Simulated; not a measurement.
# Au2Sb4La2, r2SCAN: a self-consistent calculation at fixed positions

Program: an electronic-structure code (development build), plane waves with its own PAW datasets. The cell is strained, with displaced atoms. It was generated, and needn't be a real material.

## Input

Lengths are in Å, energies in eV and positions fractional. Keys for the starting density, mixing and convergence are left out.

```yaml
crystal:
  lattice:
    - [4.30992, 0.086226, -0.208303]
    - [0.086226, 4.495165, -0.041837]
    - [-0.48986, -0.098388, 10.445524]
  atoms:
    - { symbol: Au, position: [0.736641, 0.266926, 0.008411] }
    - { symbol: Au, position: [0.251863, 0.724679, 0.999438] }
    - { symbol: Sb, position: [0.262209, 0.259448, 0.168539] }
    - { symbol: Sb, position: [0.718411, 0.736543, 0.823964] }
    - { symbol: La, position: [0.237049, 0.241154, 0.764373] }
    - { symbol: La, position: [0.753247, 0.774142, 0.269392] }
    - { symbol: Sb, position: [0.771363, 0.224315, 0.512124] }
    - { symbol: Sb, position: [0.278702, 0.739003, 0.503872] }
kpoints:
  mp_grid: { grid: [4, 4, 2], shift: [0.5, 0.0, 0.5] }
magnetization:
  spin_polarized: false
scf:
  occupations: { method: fermi_dirac }
  lower_state_search: "off"
hamiltonian:
  pseudopotentials: { kind: paw }
  xc: r2scan
basis:
  ecutwfc: 500
```

## Result

- Free energy: -64858.9986 eV per cell, -8107.3748 eV per atom (its zero depends on the PAW datasets)
- Energy extrapolated to zero smearing: -64858.9602 eV per cell
- Valence electrons: 120
- k-points at the start of the run: 16
- Spin: not polarised

Electrons near each atom are the smooth valence density's integral over a sphere (radii in Å: Au 1.40, Sb 1.40, La 1.40). The spheres may overlap, only waves up to 11 Å⁻¹ are summed, and the values aren't ionic charges.

| Atom | Electrons |
|---|---|
| Au 1 | 17.96 |
| Au 2 | 17.94 |
| Sb 3 | 13.29 |
| Sb 4 | 13.27 |
| La 5 | 8.27 |
| La 6 | 8.23 |
| Sb 7 | 13.14 |
| Sb 8 | 13.14 |

Long-wave Fourier components of the smooth valence density, as its integral over the cell times exp(-iG·r), in electrons:

| h k l | d, Å | Re | Im |
|---|---|---|---|
| 0 0 1 | 10.409 | 21.0 | 0.89 |
| 0 0 2 | 5.204 | 27.9 | -1.49 |
| 0 1 0 | 4.492 | -3.22 | -0.10 |
| 1 0 0 | 4.293 | -4.40 | -0.15 |
| 0 1 -1 | 4.149 | 1.95 | -1.32 |
| 1 0 -1 | 4.108 | 4.69 | -1.26 |
| 0 1 1 | 4.101 | -13.3 | -2.64 |
| 1 0 1 | 3.843 | -9.33 | -2.51 |
| 1 0 -2 | 3.477 | 13.4 | 0.10 |
| 0 0 3 | 3.470 | -12.6 | -0.55 |
| 0 1 -2 | 3.428 | 16.3 | -0.41 |
| 0 1 2 | 3.374 | -21.5 | -0.42 |
| 1 0 2 | 3.168 | -13.6 | -1.51 |
| 1 1 0 | 3.164 | 16.4 | -0.42 |

This state isn't known to be the ground state.
